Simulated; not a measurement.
# Ag2O4In2, r2SCAN with spin-orbit coupling: a self-consistent calculation at fixed positions

Program: an electronic-structure code (development build), plane waves with its own PAW datasets. The cell is strained, with displaced atoms. It was generated, and needn't be a real material.

## Input

Lengths are in Å, energies in eV and positions fractional. Keys for the starting density, mixing and convergence are left out.

```yaml
crystal:
  lattice:
    - [5.020637, 2.886633, 0.209403]
    - [-1.648623, 2.843466, 0.029032]
    - [0.160727, -1.738471, 6.655086]
  atoms:
    - { symbol: Ag, position: [0.959766, 0.078134, 0.059775] }
    - { symbol: Ag, position: [0.489764, 0.47848, 0.986935] }
    - { symbol: O, position: [0.050035, 0.151822, 0.371897] }
    - { symbol: O, position: [0.591623, 0.662298, 0.346695] }
    - { symbol: O, position: [0.445234, 0.300385, 0.65134] }
    - { symbol: O, position: [0.934276, 0.837756, 0.678033] }
    - { symbol: In, position: [0.208241, 0.736875, 0.47132] }
    - { symbol: In, position: [0.753701, 0.228688, 0.452231] }
kpoints:
  mp_grid: { grid: [3, 6, 3], shift: [0.5, 0.5, 0.5] }
magnetization:
  noncollinear: true
  spin_orbit: true
scf:
  occupations: { method: fermi_dirac }
hamiltonian:
  pseudopotentials: { kind: paw_fr }
  xc: r2scan
basis:
  ecutwfc: 500
```

## Result

- Free energy: -28665.8717 eV per cell, -3583.2340 eV per atom (its zero depends on the PAW datasets)
- Energy extrapolated to zero smearing: -28665.8615 eV per cell
- Valence electrons: 88
- k-points at the start of the run: 27
- Spin: spinor wavefunctions, with every site's spin moment under 0.01 μB

Electrons near each atom are the smooth valence density's integral over a sphere (radii in Å: Ag 1.40, O 0.95, In 1.40). The spheres may overlap, only waves up to 11 Å⁻¹ are summed, and the values aren't ionic charges.

| Atom | Electrons |
|---|---|
| Ag 1 | 17.90 |
| Ag 2 | 17.82 |
| O 3 | 5.97 |
| O 4 | 5.73 |
| O 5 | 5.55 |
| O 6 | 5.55 |
| In 7 | 11.78 |
| In 8 | 12.15 |

Long-wave Fourier components of the smooth valence density, as the integral over the cell of the density times exp(-iG·r), in electrons:

| h k l | d, Å | Re | Im |
|---|---|---|---|
| 0 0 1 | 6.691 | -1.71 | -9.02 |
| 1 0 0 | 5.779 | 2.97 | 5.24 |
| 1 0 -1 | 4.541 | -7.83 | 9.10 |
| 1 0 1 | 4.223 | -0.81 | -4.64 |
| 0 0 2 | 3.345 | 31.2 | 1.28 |
| 0 1 0 | 3.204 | 0.22 | -8.24 |
| 0 1 -1 | 3.179 | -0.77 | -2.15 |
| 1 0 -2 | 2.992 | -1.31 | 7.57 |
| 2 0 0 | 2.890 | 21.1 | 3.56 |
| 1 -1 0 | 2.826 | 20.5 | 5.81 |
| 1 0 2 | 2.808 | -1.81 | -8.23 |
| 1 1 -1 | 2.804 | 22.7 | 4.68 |
| 1 1 0 | 2.780 | 38.5 | 2.73 |
| 1 -1 1 | 2.767 | 37.1 | 7.57 |

This state isn't known to be the ground state.
